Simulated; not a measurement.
# Fe8Ti4, PBE: a self-consistent calculation at fixed positions

Program: an electronic-structure code (development build), plane waves with its own PAW datasets. The cell is disordered. It was generated, and needn't be a real material.

## Input

Lengths are in Å, energies in eV and positions fractional. Keys for the starting density, mixing and convergence are left out.

```yaml
crystal:
  lattice:
    - [5.277394, -0.489394, -0.159738]
    - [-0.605011, 5.695028, 0.096268]
    - [0.043002, 1.000449, 5.529042]
  atoms:
    - { symbol: Fe, position: [0.712239, 0.005076, 0.573041] }
    - { symbol: Fe, position: [0.125592, 0.485491, 0.945612] }
    - { symbol: Ti, position: [0.752428, 0.308455, 0.199455] }
    - { symbol: Ti, position: [0.13089, 0.819165, 0.597735] }
    - { symbol: Ti, position: [0.386457, 0.807132, 0.146266] }
    - { symbol: Ti, position: [0.869941, 0.773679, 0.015171] }
    - { symbol: Fe, position: [0.507732, 0.636605, 0.763282] }
    - { symbol: Fe, position: [0.119253, 0.108532, 0.176549] }
    - { symbol: Fe, position: [0.11633, 0.471076, 0.422061] }
    - { symbol: Fe, position: [0.393838, 0.220697, 0.46951] }
    - { symbol: Fe, position: [0.072762, 0.163981, 0.760486] }
    - { symbol: Fe, position: [0.49915, 0.226, 0.85742] }
kpoints:
  mp_grid: { grid: [4, 3, 3], shift: [0.0, 0.5, 0.0] }
magnetization:
  spin_polarized: false
scf:
  occupations: { method: fermi_dirac }
  lower_state_search: "off"
hamiltonian:
  pseudopotentials: { kind: paw }
  xc: pbe
basis:
  ecutwfc: 420
```

## Result

- Free energy: -45836.9118 eV per cell, -3819.7426 eV per atom (its zero depends on the PAW datasets)
- Energy extrapolated to zero smearing: -45836.5769 eV per cell
- Valence electrons: 176
- k-points at the start of the run: 19
- Spin: not polarised

Electrons near each atom are the smooth valence density's integral over a sphere (radii in Å: Fe 1.40, Ti 1.40). The spheres may overlap, only waves up to 11 Å⁻¹ are summed, and the values aren't ionic charges.

| Atom | Electrons |
|---|---|
| Fe 1 | 16.04 |
| Fe 2 | 16.37 |
| Ti 3 | 11.36 |
| Ti 4 | 11.31 |
| Ti 5 | 11.05 |
| Ti 6 | 11.30 |
| Fe 7 | 16.04 |
| Fe 8 | 16.28 |
| Fe 9 | 16.11 |
| Fe 10 | 16.40 |
| Fe 11 | 16.48 |
| Fe 12 | 16.05 |

Long-wave Fourier components of the smooth valence density, as its integral over the cell times exp(-iG·r), in electrons:

| h k l | d, Å | Re | Im |
|---|---|---|---|
| 0 1 0 | 5.514 | 5.55 | -23.9 |
| 0 0 1 | 5.514 | 2.53 | 15.9 |
| 1 0 0 | 5.198 | 7.12 | -26.4 |
| 0 1 1 | 4.329 | -14.9 | 7.46 |
| 1 -1 0 | 4.212 | 5.24 | 12.2 |
| 1 0 -1 | 3.783 | 8.69 | 14.8 |
| 1 0 1 | 3.781 | 2.86 | -10.9 |
| 1 -1 -1 | 3.608 | 13.5 | -19.1 |
| 0 1 -1 | 3.575 | -6.09 | 6.36 |
| 1 1 0 | 3.462 | -10.3 | 10.8 |
| 1 -1 1 | 3.135 | -3.58 | 11.1 |
| 1 1 1 | 3.102 | -6.06 | -13.3 |
| 1 1 -1 | 2.787 | 14.4 | -18.9 |
| 0 2 0 | 2.757 | -14.2 | -16.9 |

This state isn't known to be the ground state.
